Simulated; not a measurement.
# K2Bi4Mg, a composed functional: a self-consistent calculation at fixed positions

Program: an electronic-structure code (development build), plane waves with its own PAW datasets. The cell is a known structure type with other elements put in, then strained and with its atoms displaced. It was generated, and needn't be a real material.

## Input

Lengths are in Å, energies in eV and positions fractional. Keys for the starting density, mixing and convergence are left out.

```yaml
crystal:
  lattice:
    - [-0.010304, 5.418244, -0.008607]
    - [5.330359, -0.010304, -0.04661]
    - [2.739588, 2.718662, -9.154873]
  atoms:
    - { symbol: K, position: [0.368943, 0.347419, 0.296312] }
    - { symbol: K, position: [0.655753, 0.640749, 0.707483] }
    - { symbol: Bi, position: [0.492626, 0.997236, 0.004616] }
    - { symbol: Bi, position: [0.002088, 0.504642, 0.998673] }
    - { symbol: Mg, position: [0.000708, 0.989523, 0.997023] }
    - { symbol: Bi, position: [0.135939, 0.143006, 0.724196] }
    - { symbol: Bi, position: [0.856316, 0.88079, 0.279622] }
kpoints:
  mp_grid: { grid: [3, 3, 1], shift: [0, 0, 0] }
magnetization:
  spin_polarized: false
scf:
  occupations: { method: fermi_dirac }
hamiltonian:
  pseudopotentials: { kind: paw }
  xc: { preset: r2scan0, exx: 0.364 }
basis:
  ecutwfc: 500
```

## Result

The hybrid ran on the mesh above. Its free energy and density were then corrected to a 4×4×2 mesh, by adding the change that an r2SCAN run showed between the two meshes.

- Free energy: -54639.1780 eV per cell, -7805.5969 eV per atom (its zero depends on the PAW datasets)
- Valence electrons: 88
- k-points at the start of the run: 5
- Spin: not polarised

Electrons near each atom are the smooth valence density's integral over a sphere (radii in Å: K 1.40, Bi 1.40, Mg 1.40). The spheres may overlap, only waves up to 11 Å⁻¹ are summed, and the values aren't ionic charges.

| Atom | Electrons |
|---|---|
| K 1 | 7.81 |
| K 2 | 7.81 |
| Bi 3 | 12.81 |
| Bi 4 | 12.81 |
| Mg 5 | 9.56 |
| Bi 6 | 12.88 |
| Bi 7 | 12.85 |

Long-wave Fourier components of the smooth valence density, as its integral over the cell times exp(-iG·r), in electrons:

| h k l | d, Å | Re | Im |
|---|---|---|---|
| 0 0 1 | 9.126 | 27.8 | 0.00 |
| 1 0 1 | 5.199 | 15.7 | 0.79 |
| 1 0 0 | 5.190 | 15.0 | 0.31 |
| 0 1 1 | 5.140 | 14.4 | -0.60 |
| 0 1 0 | 5.092 | 16.1 | -0.41 |
| 0 0 2 | 4.563 | -1.81 | 0.62 |
| 1 0 2 | 4.053 | 1.87 | -0.77 |
| 0 1 2 | 4.044 | 1.33 | 2.53 |
| 1 0 -1 | 4.040 | 1.61 | -2.57 |
| 0 1 -1 | 3.975 | 2.23 | 2.88 |
| 1 -1 0 | 3.807 | 19.7 | -0.42 |
| 1 1 1 | 3.792 | 19.8 | -1.24 |
| 1 -1 -1 | 3.526 | -17.8 | -1.47 |
| 1 1 2 | 3.520 | -18.1 | 1.48 |

This state isn't known to be the ground state.
